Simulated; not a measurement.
# Ag2Be4, a composed functional: a self-consistent calculation at fixed positions

Program: an electronic-structure code (development build), plane waves with its own PAW datasets. The cell is a known structure type with other elements put in, at an estimated volume, with no exact symmetry. It was generated, and needn't be a real material.

## Input

Lengths are in Å, energies in eV and positions fractional. Keys for the starting density, mixing and convergence are left out.

```yaml
crystal:
  lattice:
    - [0.01915526, 3.16059348, 3.2668433]
    - [3.0918023, 0.05918155, 3.22681801]
    - [3.17350463, 3.20227052, -0.02252178]
  atoms:
    - { symbol: Ag, position: [0.06121, 0.928878, 0.020801] }
    - { symbol: Ag, position: [0.22866, 0.226607, 0.275723] }
    - { symbol: Be, position: [0.60053, 0.680999, 0.589787] }
    - { symbol: Be, position: [0.165086, 0.596489, 0.61543] }
    - { symbol: Be, position: [0.681989, 0.591155, 0.084881] }
    - { symbol: Be, position: [0.587687, 0.173959, 0.527829] }
kpoints:
  mp_grid: { grid: [5, 5, 5], shift: [0.0, 0.5, 0.5] }
magnetization:
  spin_polarized: false
scf:
  occupations: { method: fermi_dirac }
  lower_state_search: "off"
hamiltonian:
  pseudopotentials: { kind: paw }
  xc: { exchange: slater, correlation: lyp }
basis:
  ecutwfc: 420
```

## Result

- Free energy: -15142.6648 eV per cell, -2523.7775 eV per atom (its zero depends on the PAW datasets)
- Energy extrapolated to zero smearing: -15142.6471 eV per cell
- Valence electrons: 46
- k-points at the start of the run: 63
- Spin: not polarised

Electrons near each atom are the smooth valence density's integral over a sphere (radii in Å: Ag 1.40, Be 1.31). The spheres may overlap, only waves up to 11 Å⁻¹ are summed, and the values aren't ionic charges.

| Atom | Electrons |
|---|---|
| Ag 1 | 18.43 |
| Ag 2 | 18.47 |
| Be 3 | 2.27 |
| Be 4 | 2.25 |
| Be 5 | 2.17 |
| Be 6 | 2.38 |

Long-wave Fourier components of the smooth valence density, as its integral over the cell times exp(-iG·r), in electrons:

| h k l | d, Å | Re | Im |
|---|---|---|---|
| 0 0 1 | 3.725 | 10.3 | -15.3 |
| 1 1 1 | 3.690 | 11.7 | 11.6 |
| 1 0 0 | 3.657 | 13.6 | -18.4 |
| 0 1 0 | 3.597 | 13.3 | -6.87 |
| 1 1 0 | 3.258 | 0.36 | -2.82 |
| 1 0 1 | 3.151 | -0.63 | -5.78 |
| 0 1 1 | 3.121 | -1.08 | 4.15 |
| 1 0 -1 | 2.276 | 18.8 | 0.49 |
| 2 1 1 | 2.271 | 18.1 | -1.68 |
| 0 1 -1 | 2.258 | 17.4 | 8.27 |
| 1 1 2 | 2.254 | 19.0 | -2.20 |
| 1 2 1 | 2.232 | 18.1 | 6.19 |
| 1 -1 0 | 2.183 | 15.5 | -6.98 |
| 1 1 -1 | 1.964 | 11.3 | -5.74 |

This state isn't known to be the ground state.
